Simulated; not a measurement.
# OSnN2AlCH7, PBE: a self-consistent calculation at fixed positions

Program: an electronic-structure code (development build), plane waves with its own PAW datasets. The system is an isolated atom, molecule or cluster in a periodic box.

## Input

Lengths are in Å, energies in eV and positions fractional. Keys for the starting density, mixing and convergence are left out.

```yaml
crystal:
  lattice:
    - [13.512395, 0.0, 0.0]
    - [0.0, 15.256508, 0.0]
    - [0.0, 0.0, 11.811201]
  atoms:
    - { symbol: O, position: [0.325904049, 0.306938357, 0.627155269] }
    - { symbol: Sn, position: [0.427151803, 0.339344777, 0.542916975] }
    - { symbol: "N", position: [0.524056686, 0.436435022, 0.599598097] }
    - { symbol: Al, position: [0.528149803, 0.523523294, 0.481557655] }
    - { symbol: C, position: [0.608987976, 0.631588712, 0.499142503] }
    - { symbol: "N", position: [0.551848159, 0.708515782, 0.456012647] }
    - { symbol: H, position: [0.454105861, 0.288646929, 0.421705153] }
    - { symbol: H, position: [0.593897889, 0.408851574, 0.603396273] }
    - { symbol: H, position: [0.467848898, 0.509091974, 0.372844731] }
    - { symbol: H, position: [0.674095951, 0.624019872, 0.45020344] }
    - { symbol: H, position: [0.628157846, 0.640558293, 0.583323317] }
    - { symbol: H, position: [0.536636593, 0.694223358, 0.376016353] }
    - { symbol: H, position: [0.489395743, 0.711353071, 0.503233099] }
kpoints:
  mp_grid: { grid: [1, 1, 1], shift: [0.0, 0.0, 0.0] }
magnetization:
  spin_polarized: false
scf:
  occupations: { method: gaussian, width: 0.013 }
  lower_state_search: "off"
hamiltonian:
  pseudopotentials: { kind: paw }
  xc: pbe
basis:
  ecutwfc: 420
```

## Result

- Free energy: -8255.5780 eV per cell, -635.0445 eV per atom (its zero depends on the PAW datasets)
- Energy extrapolated to zero smearing: -8255.5780 eV per cell
- Valence electrons: 44
- k-points at the start of the run: 1
- Spin: not polarised

Electrons near each atom are the smooth valence density's integral over a sphere (radii in Å: O 0.95, Sn 1.40, N 1.02, Al 1.40, C 1.06, H 0.66). The spheres may overlap, only waves up to 11 Å⁻¹ are summed, and the values aren't ionic charges.

| Atom | Electrons |
|---|---|
| O 1 | 5.62 |
| Sn 2 | 12.90 |
| N 3 | 5.04 |
| Al 4 | 2.59 |
| C 5 | 4.60 |
| N 6 | 5.44 |
| H 7 | 0.67 |
| H 8 | 0.92 |
| H 9 | 0.70 |
| H 10 | 0.92 |
| H 11 | 0.95 |
| H 12 | 1.02 |
| H 13 | 0.98 |

Long-wave Fourier components of the smooth valence density, as its integral over the cell times exp(-iG·r), in electrons:

| h k l | d, Å | Re | Im |
|---|---|---|---|
| 0 1 0 | 15.257 | -24.4 | -9.19 |
| 1 0 0 | 13.512 | -35.7 | -4.39 |
| 0 0 1 | 11.811 | -37.8 | 8.17 |
| 1 1 0 | 10.115 | 5.93 | 6.60 |
| 1 -1 0 | 10.115 | 34.8 | -5.44 |
| 0 1 1 | 9.339 | 30.7 | 1.69 |
| 0 1 -1 | 9.339 | 11.0 | 11.6 |
| 1 0 1 | 8.893 | 36.0 | -2.51 |
| 1 0 -1 | 8.893 | 26.1 | 7.97 |
| 1 1 1 | 7.683 | -13.7 | -4.88 |
| 1 1 -1 | 7.683 | 3.04 | -4.50 |
| 1 -1 1 | 7.683 | -24.1 | 12.3 |
| 1 -1 -1 | 7.683 | -35.1 | -3.35 |
| 0 2 0 | 7.628 | -9.96 | 10.3 |

This state isn't known to be the ground state.
